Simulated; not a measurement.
# Zn2O6Al2, a composed functional: a self-consistent calculation at fixed positions

Program: an electronic-structure code (development build), plane waves with its own PAW datasets. The cell is a known structure type with other elements put in, then strained and with its atoms displaced. It was generated, and needn't be a real material.

## Input

Lengths are in Å, energies in eV and positions fractional. Keys for the starting density, mixing and convergence are left out.

```yaml
crystal:
  lattice:
    - [2.489984, 3.945664, 0.012208]
    - [-2.406026, 3.897191, 0.097795]
    - [-0.099068, -2.561538, 4.139887]
  atoms:
    - { symbol: Zn, position: [0.027354, 0.979228, 0.013266] }
    - { symbol: Zn, position: [0.507779, 0.487684, 0.518438] }
    - { symbol: O, position: [0.495745, 0.395289, 0.873048] }
    - { symbol: O, position: [0.940265, 0.496881, 0.874402] }
    - { symbol: O, position: [0.476548, 0.902083, 0.895905] }
    - { symbol: O, position: [0.425965, 0.908305, 0.340862] }
    - { symbol: O, position: [0.944956, 0.98175, 0.376364] }
    - { symbol: O, position: [0.001823, 0.481173, 0.393469] }
    - { symbol: Al, position: [0.245044, 0.193102, 0.646645] }
    - { symbol: Al, position: [0.705497, 0.751542, 0.183402] }
kpoints:
  mp_grid: { grid: [5, 5, 4], shift: [0.5, 0.0, 0.5] }
magnetization:
  spin_polarized: false
scf:
  occupations: { method: fermi_dirac, width: 0.0938 }
  lower_state_search: "off"
hamiltonian:
  pseudopotentials: { kind: paw }
  xc: { exchange: { slater: 0.34, rpw86: 0.66 }, correlation: lyp }
basis:
  ecutwfc: 420
```

## Result

- Free energy: -11056.6101 eV per cell, -1105.6610 eV per atom (its zero depends on the PAW datasets)
- Energy extrapolated to zero smearing: -11056.5278 eV per cell
- Valence electrons: 66
- k-points at the start of the run: 50
- Spin: not polarised

Electrons near each atom are the smooth valence density's integral over a sphere (radii in Å: Zn 1.40, O 0.95, Al 1.40). The spheres may overlap, only waves up to 11 Å⁻¹ are summed, and the values aren't ionic charges.

| Atom | Electrons |
|---|---|
| Zn 1 | 11.83 |
| Zn 2 | 11.71 |
| O 3 | 5.90 |
| O 4 | 5.75 |
| O 5 | 5.96 |
| O 6 | 6.06 |
| O 7 | 5.97 |
| O 8 | 5.84 |
| Al 9 | 6.34 |
| Al 10 | 8.09 |

Long-wave Fourier components of the smooth valence density, as its integral over the cell times exp(-iG·r), in electrons:

| h k l | d, Å | Re | Im |
|---|---|---|---|
| 0 0 1 | 4.173 | 0.59 | -0.58 |
| 0 1 0 | 3.958 | -0.28 | 3.11 |
| 1 0 0 | 3.956 | -0.50 | -0.83 |
| 1 1 -1 | 3.712 | 0.10 | -1.07 |
| 1 0 -1 | 3.508 | 8.98 | 6.91 |
| 0 1 -1 | 3.370 | 8.30 | 10.5 |
| 1 1 0 | 3.364 | 9.08 | -5.27 |
| 0 1 1 | 2.545 | 14.0 | -7.07 |
| 1 0 1 | 2.490 | 6.83 | -7.10 |
| 1 -1 0 | 2.446 | 6.91 | -3.16 |
| 1 1 -2 | 2.414 | 10.7 | 8.45 |
| 2 1 -1 | 2.326 | 6.85 | -2.88 |
| 1 2 -1 | 2.285 | 7.73 | 1.51 |
| 1 0 -2 | 2.164 | 1.80 | -0.95 |

This state isn't known to be the ground state.
